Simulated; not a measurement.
# Zn8Sb8, r2SCAN: a self-consistent calculation at fixed positions

Program: an electronic-structure code (development build), plane waves with its own PAW datasets. The cell is a crystal's, with a point defect. It was generated, and needn't be a real material.

## Input

Lengths are in Å, energies in eV and positions fractional. Keys for the starting density, mixing and convergence are left out.

```yaml
crystal:
  lattice:
    - [6.343908, -0.051831, 0.052771]
    - [-0.064526, 7.8577, 0.052711]
    - [0.068871, 0.055257, 8.303989]
  atoms:
    - { symbol: Zn, position: [0.487247, 0.122198, 0.876468] }
    - { symbol: Zn, position: [0.061152, 0.901099, 0.354122] }
    - { symbol: Zn, position: [0.93154, 0.38075, 0.136035] }
    - { symbol: Zn, position: [0.555186, 0.621973, 0.622508] }
    - { symbol: Zn, position: [0.557116, 0.893846, 0.149088] }
    - { symbol: Sb, position: [0.982123, 0.122739, 0.61766] }
    - { symbol: Zn, position: [0.038697, 0.626368, 0.873791] }
    - { symbol: Zn, position: [0.451708, 0.390797, 0.359758] }
    - { symbol: Sb, position: [0.132811, 0.064858, 0.118659] }
    - { symbol: Sb, position: [0.380946, 0.887357, 0.601192] }
    - { symbol: Sb, position: [0.668079, 0.404128, 0.922652] }
    - { symbol: Sb, position: [0.84276, 0.592915, 0.374156] }
    - { symbol: Sb, position: [0.876936, 0.91071, 0.917079] }
    - { symbol: Zn, position: [0.608992, 0.088855, 0.403703] }
    - { symbol: Sb, position: [0.372932, 0.553126, 0.127136] }
    - { symbol: Sb, position: [0.126388, 0.426233, 0.630926] }
kpoints:
  mp_grid: { grid: [3, 3, 2], shift: [0.0, 0.0, 0.0] }
magnetization:
  spin_polarized: false
scf:
  occupations: { method: fermi_dirac, width: 0.029 }
  lower_state_search: "off"
hamiltonian:
  pseudopotentials: { kind: paw }
  xc: r2scan
basis:
  ecutwfc: 500
```

## Result

- Free energy: -78594.4909 eV per cell, -4912.1557 eV per atom (its zero depends on the PAW datasets)
- Energy extrapolated to zero smearing: -78594.4854 eV per cell
- Valence electrons: 216
- k-points at the start of the run: 10
- Spin: not polarised

Electrons near each atom are the smooth valence density's integral over a sphere (radii in Å: Zn 1.40, Sb 1.40). The spheres may overlap, only waves up to 11 Å⁻¹ are summed, and the values aren't ionic charges.

| Atom | Electrons |
|---|---|
| Zn 1 | 11.04 |
| Zn 2 | 11.27 |
| Zn 3 | 11.24 |
| Zn 4 | 11.19 |
| Zn 5 | 11.05 |
| Sb 6 | 13.14 |
| Zn 7 | 11.18 |
| Zn 8 | 11.27 |
| Sb 9 | 13.25 |
| Sb 10 | 13.16 |
| Sb 11 | 13.25 |
| Sb 12 | 13.07 |
| Sb 13 | 13.19 |
| Zn 14 | 11.11 |
| Sb 15 | 13.19 |
| Sb 16 | 13.19 |

Long-wave Fourier components of the smooth valence density, as its integral over the cell times exp(-iG·r), in electrons:

| h k l | d, Å | Re | Im |
|---|---|---|---|
| 0 0 1 | 8.303 | 2.15 | -6.16 |
| 0 1 0 | 7.856 | -0.81 | 0.14 |
| 1 0 0 | 6.343 | 2.53 | 3.76 |
| 0 1 1 | 5.746 | -0.37 | -3.11 |
| 0 1 -1 | 5.668 | -1.57 | -3.71 |
| 1 0 1 | 5.082 | 4.75 | 12.2 |
| 1 0 -1 | 5.000 | 3.93 | 2.63 |
| 1 -1 0 | 4.976 | 2.05 | -3.51 |
| 1 1 0 | 4.896 | 3.92 | -5.29 |
| 1 -1 1 | 4.276 | -8.21 | -16.5 |
| 1 -1 -1 | 4.259 | 5.24 | 0.68 |
| 1 1 1 | 4.257 | 1.80 | 5.80 |
| 1 1 -1 | 4.178 | 4.29 | 14.2 |
| 0 0 2 | 4.151 | 10.9 | -6.09 |

This state isn't known to be the ground state.
